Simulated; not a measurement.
# BO2, BLYP: a self-consistent calculation at fixed positions

Program: an electronic-structure code (development build), plane waves with its own PAW datasets. The system is an isolated atom, molecule or cluster in a periodic box.

## Input

Lengths are in Å, energies in eV and positions fractional. Keys for the starting density, mixing and convergence are left out.

```yaml
crystal:
  lattice:
    - [10.046647, 0.0, 0.0]
    - [0.0, 12.013005, 0.0]
    - [0.0, 0.0, 9.893806]
  atoms:
    - { symbol: B, position: [0.502977362, 0.499993287, 0.502988673] }
    - { symbol: O, position: [0.477979566, 0.600258853, 0.485363508] }
    - { symbol: O, position: [0.522020434, 0.399741147, 0.514636492] }
kpoints:
  mp_grid: { grid: [1, 1, 1], shift: [0.0, 0.0, 0.0] }
magnetization:
  spin_polarized: false
scf:
  occupations: { method: fermi_dirac, width: 0.0534 }
  lower_state_search: "off"
hamiltonian:
  pseudopotentials: { kind: paw }
  xc: blyp
total_charge: 1
basis:
  ecutwfc: 420
```

## Result

- Free energy: -1281.7416 eV per cell, -427.2472 eV per atom (its zero depends on the PAW datasets)
- Energy extrapolated to zero smearing: -1281.6676 eV per cell
- Valence electrons: 14
- k-points at the start of the run: 1
- Spin: not polarised

Electrons near each atom are the smooth valence density's integral over a sphere (radii in Å: B 1.15, O 0.95). The spheres may overlap, only waves up to 11 Å⁻¹ are summed, and the values aren't ionic charges.

| Atom | Electrons |
|---|---|
| B 1 | 5.33 |
| O 2 | 5.51 |
| O 3 | 5.54 |

Long-wave Fourier components of the smooth valence density, as its integral over the cell times exp(-iG·r), in electrons:

| h k l | d, Å | Re | Im |
|---|---|---|---|
| 0 1 0 | 12.013 | -11.4 | -0.01 |
| 1 0 0 | 10.047 | -13.4 | 0.04 |
| 0 0 1 | 9.894 | -13.5 | 0.03 |
| 1 1 0 | 7.707 | 11.9 | -0.03 |
| 1 -1 0 | 7.707 | 10.0 | -0.04 |
| 0 1 1 | 7.637 | 11.6 | -0.03 |
| 0 1 -1 | 7.637 | 10.4 | 0.04 |
| 1 0 1 | 7.049 | 12.8 | -0.07 |
| 1 0 -1 | 7.049 | 13.0 | 0.00 |
| 1 1 1 | 6.080 | -11.9 | 0.06 |
| 1 1 -1 | 6.080 | -10.9 | -0.01 |
| 1 -1 1 | 6.080 | -8.96 | 0.07 |
| 1 -1 -1 | 6.080 | -10.3 | 0.01 |
| 0 2 0 | 6.006 | 5.15 | 0.01 |

This state isn't known to be the ground state.
